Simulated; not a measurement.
# HoTl, a composed functional: a self-consistent calculation at fixed positions

Program: an electronic-structure code (development build), plane waves with its own PAW datasets. The cell is a known structure type with other elements put in, then strained and with its atoms displaced. It was generated, and needn't be a real material.

## Input

Lengths are in Å, energies in eV and positions fractional. Keys for the starting density, mixing and convergence are left out.

```yaml
crystal:
  lattice:
    - [-0.077537, 3.075275, 3.101456]
    - [3.067519, -0.042027, 3.065946]
    - [3.016259, 2.988504, 0.009234]
  atoms:
    - { symbol: Ho, position: [0.542149, 0.429021, 0.458828] }
    - { symbol: Tl, position: [0.983705, 0.023014, 0.963618] }
kpoints:
  mp_grid: { grid: [5, 5, 5], shift: [0.5, 0.5, 0.5] }
magnetization:
  spin_polarized: false
scf:
  occupations: { method: fermi_dirac }
  lower_state_search: standard
hamiltonian:
  pseudopotentials: { kind: paw }
  xc: { exchange: r2scan, correlation: pbe }
basis:
  ecutwfc: 500
```

## Result

- Free energy: -22782.7603 eV per cell, -11391.3801 eV per atom (its zero depends on the PAW datasets)
- Energy extrapolated to zero smearing: -22782.5607 eV per cell
- Valence electrons: 34
- k-points at the start of the run: 63
- Spin: not polarised

Electrons near each atom are the smooth valence density's integral over a sphere (radii in Å: Ho 1.40, Tl 1.40). The spheres may overlap, only waves up to 11 Å⁻¹ are summed, and the values aren't ionic charges.

| Atom | Electrons |
|---|---|
| Ho 1 | 18.91 |
| Tl 2 | 11.50 |

Long-wave Fourier components of the smooth valence density, as its integral over the cell times exp(-iG·r), in electrons:

| h k l | d, Å | Re | Im |
|---|---|---|---|
| 1 0 0 | 3.623 | -6.39 | 4.83 |
| 0 1 0 | 3.567 | -5.45 | -7.69 |
| 1 1 1 | 3.503 | -5.52 | -4.85 |
| 0 0 1 | 3.488 | -6.52 | -1.98 |
| 1 1 0 | 3.079 | 20.5 | 2.16 |
| 0 1 1 | 3.079 | 17.5 | 9.43 |
| 1 0 1 | 3.051 | 20.2 | 2.21 |
| 1 -1 0 | 2.214 | 12.4 | -5.81 |
| 1 0 -1 | 2.186 | 13.4 | -5.78 |
| 2 1 1 | 2.183 | 14.5 | 3.07 |
| 1 2 1 | 2.168 | 10.9 | 8.22 |
| 0 1 -1 | 2.152 | 14.1 | 0.34 |
| 1 1 2 | 2.123 | 11.6 | 8.24 |
| 1 -1 -1 | 1.883 | -1.63 | 7.30 |

This state isn't known to be the ground state.
